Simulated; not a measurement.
# Os4, r2SCAN: a self-consistent calculation at fixed positions

Program: an electronic-structure code (development build), plane waves with its own PAW datasets. The cell is strained, with displaced atoms. It was generated, and needn't be a real material.

## Input

Lengths are in Å, energies in eV and positions fractional. Keys for the starting density, mixing and convergence are left out.

```yaml
crystal:
  lattice:
    - [4.162955, 2.287063, 0.031388]
    - [-1.465566, 2.422014, 0.015911]
    - [0.012226, 0.036086, 4.436947]
  atoms:
    - { symbol: Os, position: [0.166791, 0.477613, 0.275059] }
    - { symbol: Os, position: [0.63887, 0.013622, 0.209833] }
    - { symbol: Os, position: [0.337756, 0.979656, 0.781204] }
    - { symbol: Os, position: [0.864462, 0.505814, 0.76777] }
kpoints:
  mp_grid: { grid: [4, 6, 4], shift: [0.5, 0.0, 0.0] }
magnetization:
  spin_polarized: false
scf:
  occupations: { method: fermi_dirac, width: 0.0105 }
  lower_state_search: "off"
hamiltonian:
  pseudopotentials: { kind: paw }
  xc: r2scan
basis:
  ecutwfc: 500
```

## Result

- Free energy: -45589.1571 eV per cell, -11397.2893 eV per atom (its zero depends on the PAW datasets)
- Energy extrapolated to zero smearing: -45589.1566 eV per cell
- Valence electrons: 64
- k-points at the start of the run: 48
- Spin: not polarised

Electrons near each atom are the smooth valence density's integral over a sphere (radii in Å: Os 1.40). The spheres may overlap, only waves up to 11 Å⁻¹ are summed, and the values aren't ionic charges.

| Atom | Electrons |
|---|---|
| Os 1 | 15.07 |
| Os 2 | 15.11 |
| Os 3 | 15.16 |
| Os 4 | 15.05 |

Long-wave Fourier components of the smooth valence density, as its integral over the cell times exp(-iG·r), in electrons:

| h k l | d, Å | Re | Im |
|---|---|---|---|
| 1 0 0 | 4.745 | -0.10 | -2.52 |
| 0 0 1 | 4.436 | 4.88 | 0.23 |
| 1 0 1 | 3.263 | -2.90 | 5.11 |
| 1 0 -1 | 3.219 | -2.34 | -0.24 |
| 0 1 0 | 2.828 | -0.03 | -0.53 |
| 1 -1 0 | 2.475 | -16.8 | 0.59 |
| 0 1 1 | 2.398 | 0.73 | 0.19 |
| 1 1 0 | 2.386 | -15.5 | -0.23 |
| 2 0 0 | 2.373 | -8.41 | 0.23 |
| 0 1 -1 | 2.372 | 5.92 | 0.22 |
| 0 0 2 | 2.218 | -22.5 | 2.61 |
| 1 -1 -1 | 2.165 | -20.1 | -0.09 |
| 1 -1 1 | 2.159 | 16.3 | -2.33 |
| 1 1 1 | 2.116 | 16.7 | -0.54 |

This state isn't known to be the ground state.
